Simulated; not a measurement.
# Se4Al2Zn, PBE: a self-consistent calculation at fixed positions

Program: an electronic-structure code (development build), plane waves with its own PAW datasets. The cell is a known structure type with other elements put in, at an estimated volume. It was generated, and needn't be a real material.

## Input

Lengths are in Å, energies in eV and positions fractional. Keys for the starting density, mixing and convergence are left out.

```yaml
crystal:
  lattice:
    - [0.0, 5.604388, 0.0]
    - [5.604388, 0.0, 0.0]
    - [2.802194, 2.802194, -5.207488]
  atoms:
    - { symbol: Se, position: [0.405, 0.405, 0.73] }
    - { symbol: Se, position: [0.595, 0.135, 0.27] }
    - { symbol: Se, position: [0.865, 0.865, 0.73] }
    - { symbol: Se, position: [0.135, 0.595, 0.27] }
    - { symbol: Al, position: [0.75, 0.25, 0.5] }
    - { symbol: Al, position: [0.5, 0.5, 0.0] }
    - { symbol: Zn, position: [0.0, 0.0, 0.0] }
kpoints:
  mp_grid: { grid: [4, 4, 4], shift: [0.0, 0.0, 0.0] }
magnetization:
  spin_polarized: false
scf:
  occupations: { method: fermi_dirac, width: 0.0376 }
  lower_state_search: "off"
hamiltonian:
  pseudopotentials: { kind: paw }
  xc: pbe
basis:
  ecutwfc: 420
```

## Result

- Free energy: -26275.6337 eV per cell, -3753.6620 eV per atom (its zero depends on the PAW datasets)
- Energy extrapolated to zero smearing: -26275.6337 eV per cell
- Valence electrons: 82
- k-points at the start of the run: 14
- Spin: not polarised

Electrons near each atom are the smooth valence density's integral over a sphere (radii in Å: Se 1.40, Al 1.40, Zn 1.40). The spheres may overlap, only waves up to 11 Å⁻¹ are summed, and the values aren't ionic charges.

| Atom | Electrons |
|---|---|
| Se 1 | 15.22 |
| Se 2 | 15.22 |
| Se 3 | 15.22 |
| Se 4 | 15.22 |
| Al 5 | 2.54 |
| Al 6 | 2.57 |
| Zn 7 | 11.10 |

Long-wave Fourier components of the smooth valence density, as its integral over the cell times exp(-iG·r), in electrons:

| h k l | d, Å | Re | Im |
|---|---|---|---|
| 0 0 1 | 5.207 | 3.40 | 0.00 |
| 0 1 0 | 4.935 | 4.12 | -1.51 |
| 0 1 1 | 4.935 | 4.12 | 1.51 |
| 1 0 0 | 4.935 | 4.12 | 1.51 |
| 1 0 1 | 4.935 | 4.12 | -1.51 |
| 1 1 1 | 3.963 | 10.2 | 0.00 |
| 1 -1 0 | 3.963 | 10.2 | 0.00 |
| 1 1 0 | 3.154 | 9.71 | 44.1 |
| 1 1 2 | 3.154 | 9.71 | -44.1 |
| 1 -1 1 | 3.154 | 9.71 | 44.1 |
| 1 -1 -1 | 3.154 | 9.71 | -44.1 |
| 0 1 2 | 2.951 | 12.4 | -0.31 |
| 0 1 -1 | 2.951 | 12.4 | 0.31 |
| 1 0 2 | 2.951 | 12.4 | 0.31 |

This state isn't known to be the ground state.
